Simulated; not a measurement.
# ReO6MgSr2, PBE: a self-consistent calculation at fixed positions

Program: an electronic-structure code (development build), plane waves with its own PAW datasets. The cell is strained, with displaced atoms. It was generated, and needn't be a real material.

## Input

Lengths are in Å, energies in eV and positions fractional. Keys for the starting density, mixing and convergence are left out.

```yaml
crystal:
  lattice:
    - [0.030765, 5.647002, -0.005615]
    - [5.608386, 0.030765, -0.018371]
    - [2.83264, 2.842877, -4.031983]
  atoms:
    - { symbol: Re, position: [0.002785, 0.006233, 0.997802] }
    - { symbol: O, position: [0.264242, 0.247099, 0.985182] }
    - { symbol: O, position: [0.236564, 0.752597, 0.005155] }
    - { symbol: O, position: [0.751261, 0.745764, 0.999951] }
    - { symbol: O, position: [0.746844, 0.249868, 0.007239] }
    - { symbol: Mg, position: [0.496041, 0.500992, 0.000204] }
    - { symbol: O, position: [0.24938, 0.248499, 0.507358] }
    - { symbol: O, position: [0.743651, 0.749329, 0.497028] }
    - { symbol: Sr, position: [0.74922, 0.260312, 0.493826] }
    - { symbol: Sr, position: [0.252229, 0.756579, 0.4992] }
kpoints:
  mp_grid: { grid: [4, 4, 5], shift: [0.0, 0.0, 0.5] }
magnetization:
  spin_polarized: false
scf:
  occupations: { method: fermi_dirac }
  lower_state_search: "off"
hamiltonian:
  pseudopotentials: { kind: paw }
  xc: pbe
basis:
  ecutwfc: 420
```

## Result

- Free energy: -23294.4113 eV per cell, -2329.4411 eV per atom (its zero depends on the PAW datasets)
- Energy extrapolated to zero smearing: -23294.3364 eV per cell
- Valence electrons: 81
- k-points at the start of the run: 42
- Spin: not polarised

Electrons near each atom are the smooth valence density's integral over a sphere (radii in Å: Re 1.40, O 0.95, Mg 1.40, Sr 1.40). The spheres may overlap, only waves up to 11 Å⁻¹ are summed, and the values aren't ionic charges.

| Atom | Electrons |
|---|---|
| Re 1 | 14.21 |
| O 2 | 5.71 |
| O 3 | 5.73 |
| O 4 | 5.68 |
| O 5 | 5.70 |
| Mg 6 | 10.06 |
| O 7 | 5.70 |
| O 8 | 5.69 |
| Sr 9 | 8.01 |
| Sr 10 | 8.01 |

Long-wave Fourier components of the smooth valence density, as its integral over the cell times exp(-iG·r), in electrons:

| h k l | d, Å | Re | Im |
|---|---|---|---|
| 1 0 1 | 4.625 | 4.14 | -0.19 |
| 1 0 0 | 4.617 | 2.31 | -0.31 |
| 0 1 1 | 4.614 | 3.46 | -0.18 |
| 0 1 0 | 4.586 | 2.61 | -0.34 |
| 0 0 1 | 4.020 | 16.2 | 0.08 |
| 1 1 1 | 4.001 | 16.2 | 0.14 |
| 1 -1 0 | 3.958 | 16.2 | -1.33 |
| 1 1 2 | 2.844 | 14.5 | -1.12 |
| 1 1 0 | 2.827 | 14.3 | -0.43 |
| 1 -1 -1 | 2.825 | 14.3 | -1.62 |
| 2 0 1 | 2.823 | 14.3 | 0.42 |
| 1 -1 1 | 2.816 | 14.3 | 0.67 |
| 0 2 1 | 2.804 | 14.2 | -1.62 |
| 0 1 2 | 2.424 | 0.05 | 0.08 |

This state isn't known to be the ground state.
